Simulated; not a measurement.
# H8Mg4, PBE: a self-consistent calculation at fixed positions

Program: an electronic-structure code (development build), plane waves with its own PAW datasets. The cell is strained, with displaced atoms. It was generated, and needn't be a real material.

## Input

Lengths are in Å, energies in eV and positions fractional. Keys for the starting density, mixing and convergence are left out.

```yaml
crystal:
  lattice:
    - [4.59788, 0.010721, 0.076009]
    - [0.010721, 4.403511, 0.027548]
    - [0.101659, 0.036845, 6.221119]
  atoms:
    - { symbol: H, position: [0.329491, 0.347567, 0.994256] }
    - { symbol: H, position: [0.284071, 0.294057, 0.498496] }
    - { symbol: H, position: [0.224211, 0.799049, 0.239194] }
    - { symbol: H, position: [0.237614, 0.776991, 0.774596] }
    - { symbol: H, position: [0.663278, 0.719889, 0.035494] }
    - { symbol: H, position: [0.689741, 0.711953, 0.517458] }
    - { symbol: H, position: [0.757205, 0.192586, 0.255875] }
    - { symbol: H, position: [0.779112, 0.208852, 0.751813] }
    - { symbol: Mg, position: [0.962785, 0.005768, 0.999331] }
    - { symbol: Mg, position: [0.003858, 0.97369, 0.492175] }
    - { symbol: Mg, position: [0.487619, 0.496864, 0.261029] }
    - { symbol: Mg, position: [0.482189, 0.512912, 0.733058] }
kpoints:
  mp_grid: { grid: [4, 4, 3], shift: [0.5, 0.0, 0.5] }
magnetization:
  spin_polarized: false
scf:
  occupations: { method: fermi_dirac }
  lower_state_search: "off"
hamiltonian:
  pseudopotentials: { kind: paw }
  xc: pbe
basis:
  ecutwfc: 420
```

## Result

- Free energy: -7823.3406 eV per cell, -651.9450 eV per atom (its zero depends on the PAW datasets)
- Energy extrapolated to zero smearing: -7823.3406 eV per cell
- Valence electrons: 48
- k-points at the start of the run: 24
- Spin: not polarised

Electrons near each atom are the smooth valence density's integral over a sphere (radii in Å: H 0.66, Mg 1.40). The spheres may overlap, only waves up to 11 Å⁻¹ are summed, and the values aren't ionic charges.

| Atom | Electrons |
|---|---|
| H 1 | 0.68 |
| H 2 | 0.70 |
| H 3 | 0.69 |
| H 4 | 0.71 |
| H 5 | 0.69 |
| H 6 | 0.71 |
| H 7 | 0.69 |
| H 8 | 0.68 |
| Mg 9 | 8.90 |
| Mg 10 | 8.93 |
| Mg 11 | 9.15 |
| Mg 12 | 9.22 |

Long-wave Fourier components of the smooth valence density, as its integral over the cell times exp(-iG·r), in electrons:

| h k l | d, Å | Re | Im |
|---|---|---|---|
| 0 0 1 | 6.218 | -1.32 | -0.53 |
| 1 0 0 | 4.596 | -1.26 | 0.08 |
| 0 1 0 | 4.403 | -0.31 | 1.75 |
| 1 0 1 | 3.755 | 1.18 | 1.70 |
| 1 0 -1 | 3.639 | 0.40 | 2.09 |
| 0 1 1 | 3.614 | 0.67 | -1.74 |
| 0 1 -1 | 3.573 | 1.81 | -0.75 |
| 1 1 0 | 3.187 | 29.5 | 3.62 |
| 1 -1 0 | 3.172 | 28.5 | 3.03 |
| 0 0 2 | 3.109 | 0.11 | -0.01 |
| 1 1 1 | 2.873 | -0.21 | 0.39 |
| 1 -1 1 | 2.842 | -2.65 | 2.54 |
| 1 -1 -1 | 2.810 | -0.35 | 3.65 |
| 1 1 -1 | 2.800 | -1.32 | 0.80 |

This state isn't known to be the ground state.
